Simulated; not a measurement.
# N2O8Ag4, r2SCAN: a self-consistent calculation at fixed positions

Program: an electronic-structure code (development build), plane waves with its own PAW datasets. The cell is a known structure type with other elements put in, at an estimated volume, with no exact symmetry. It was generated, and needn't be a real material.

## Input

Lengths are in Å, energies in eV and positions fractional. Keys for the starting density, mixing and convergence are left out.

```yaml
crystal:
  lattice:
    - [-5.62799276, -0.00025356, 0.00198642]
    - [2.81224398, -0.00482474, 4.96153371]
    - [2.81427349, 6.1439078, -0.00712786]
  atoms:
    - { symbol: "N", position: [0.127418, 0.255748, 0.256103] }
    - { symbol: "N", position: [0.881724, 0.764821, 0.747153] }
    - { symbol: O, position: [0.28279, 0.405868, 0.110923] }
    - { symbol: O, position: [0.141798, 0.426153, 0.395909] }
    - { symbol: O, position: [0.2565, 0.078843, 0.378023] }
    - { symbol: O, position: [0.83735, 0.078012, 0.110717] }
    - { symbol: O, position: [0.71609, 0.573533, 0.890769] }
    - { symbol: O, position: [0.870603, 0.581425, 0.624047] }
    - { symbol: O, position: [0.752325, 0.921779, 0.613462] }
    - { symbol: O, position: [0.171451, 0.918214, 0.888695] }
    - { symbol: Ag, position: [0.438843, 0.879046, 0.246688] }
    - { symbol: Ag, position: [0.797455, 0.608313, 0.253869] }
    - { symbol: Ag, position: [0.561344, 0.112392, 0.756228] }
    - { symbol: Ag, position: [0.187577, 0.388267, 0.736533] }
kpoints:
  mp_grid: { grid: [4, 4, 3], shift: [0.0, 0.0, 0.0] }
magnetization:
  spin_polarized: false
scf:
  occupations: { method: fermi_dirac }
  lower_state_search: "off"
hamiltonian:
  pseudopotentials: { kind: paw }
  xc: r2scan
basis:
  ecutwfc: 500
```

## Result

- Free energy: -35712.0834 eV per cell, -2550.8631 eV per atom (its zero depends on the PAW datasets)
- Energy extrapolated to zero smearing: -35711.9603 eV per cell
- Valence electrons: 134
- k-points at the start of the run: 26
- Spin: not polarised

Electrons near each atom are the smooth valence density's integral over a sphere (radii in Å: N 1.02, O 0.95, Ag 1.40). The spheres may overlap, only waves up to 11 Å⁻¹ are summed, and the values aren't ionic charges.

| Atom | Electrons |
|---|---|
| N 1 | 5.56 |
| N 2 | 5.69 |
| O 3 | 5.68 |
| O 4 | 5.71 |
| O 5 | 5.68 |
| O 6 | 5.68 |
| O 7 | 5.59 |
| O 8 | 5.72 |
| O 9 | 5.78 |
| O 10 | 5.75 |
| Ag 11 | 17.83 |
| Ag 12 | 17.81 |
| Ag 13 | 17.82 |
| Ag 14 | 17.86 |

Long-wave Fourier components of the smooth valence density, as its integral over the cell times exp(-iG·r), in electrons:

| h k l | d, Å | Re | Im |
|---|---|---|---|
| 0 0 1 | 6.144 | -0.53 | 0.22 |
| 0 1 0 | 4.963 | -0.53 | 0.08 |
| 1 0 -1 | 4.551 | -3.64 | -0.81 |
| 1 -1 0 | 4.548 | -3.53 | 0.83 |
| 1 0 0 | 4.548 | -3.06 | -0.07 |
| 1 -1 -1 | 4.545 | 3.37 | 0.02 |
| 0 1 -1 | 3.864 | -16.6 | -0.36 |
| 0 1 1 | 3.857 | 20.8 | 0.58 |
| 1 0 -2 | 3.143 | 0.74 | 1.10 |
| 1 -1 1 | 3.142 | 0.88 | -3.25 |
| 1 0 1 | 3.140 | -4.24 | 2.82 |
| 1 -1 -2 | 3.140 | -4.96 | 1.99 |
| 0 0 2 | 3.072 | -51.7 | -1.08 |
| 2 -1 -1 | 2.814 | -1.89 | -0.64 |

This state isn't known to be the ground state.
